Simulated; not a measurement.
# Ru4La2, PBEsol: a self-consistent calculation at fixed positions

Program: an electronic-structure code (development build), plane waves with its own PAW datasets. The cell matches entry 1539327 of the Crystallography Open Database, at 0.972 times its volume per atom.

## Input

Lengths are in Å, energies in eV and positions fractional. Keys for the starting density, mixing and convergence are left out.

```yaml
crystal:
  lattice:
    - [0.0, 3.84501953, 3.84501953]
    - [3.84501953, 0.0, 3.84501953]
    - [3.84501953, 3.84501953, 0.0]
  atoms:
    - { symbol: Ru, position: [0.625, 0.625, 0.625] }
    - { symbol: Ru, position: [0.125, 0.625, 0.625] }
    - { symbol: Ru, position: [0.625, 0.625, 0.125] }
    - { symbol: Ru, position: [0.625, 0.125, 0.625] }
    - { symbol: La, position: [0.0, 0.0, 0.0] }
    - { symbol: La, position: [0.25, 0.25, 0.25] }
kpoints:
  mp_grid: { grid: [4, 4, 4], shift: [0.0, 0.0, 0.0] }
magnetization:
  spin_polarized: false
scf:
  occupations: { method: fermi_dirac }
  lower_state_search: "off"
hamiltonian:
  pseudopotentials: { kind: paw }
  xc: pbesol
basis:
  ecutwfc: 420
```

## Result

- Free energy: -35588.9046 eV per cell, -5931.4841 eV per atom (its zero depends on the PAW datasets)
- Energy extrapolated to zero smearing: -35588.7459 eV per cell
- Valence electrons: 86
- k-points at the start of the run: 8
- Spin: not polarised

Electrons near each atom are the smooth valence density's integral over a sphere (radii in Å: Ru 1.40, La 1.40). The spheres may overlap, only waves up to 11 Å⁻¹ are summed, and the values aren't ionic charges.

| Atom | Electrons |
|---|---|
| Ru 1 | 15.17 |
| Ru 2 | 15.17 |
| Ru 3 | 15.17 |
| Ru 4 | 15.17 |
| La 5 | 8.40 |
| La 6 | 8.40 |

Long-wave Fourier components of the smooth valence density, as its integral over the cell times exp(-iG·r), in electrons:

| h k l | d, Å | Re | Im |
|---|---|---|---|
| 0 0 1 | 4.440 | -11.1 | 11.1 |
| 0 1 0 | 4.440 | -11.1 | 11.1 |
| 1 0 0 | 4.440 | -11.1 | 11.1 |
| 1 1 1 | 4.440 | -11.1 | -11.1 |
| 0 1 -1 | 2.719 | 6.50 | 0.00 |
| 1 0 -1 | 2.719 | 6.50 | 0.00 |
| 1 1 2 | 2.719 | 6.50 | 0.00 |
| 1 2 1 | 2.719 | 6.50 | 0.00 |
| 1 -1 0 | 2.719 | 6.50 | 0.00 |
| 2 1 1 | 2.719 | 6.50 | 0.00 |
| 1 1 -1 | 2.319 | 12.5 | -12.5 |
| 1 2 0 | 2.319 | 12.5 | 12.5 |
| 1 2 2 | 2.319 | 12.5 | -12.5 |
| 2 1 0 | 2.319 | 12.5 | 12.5 |

This state isn't known to be the ground state.
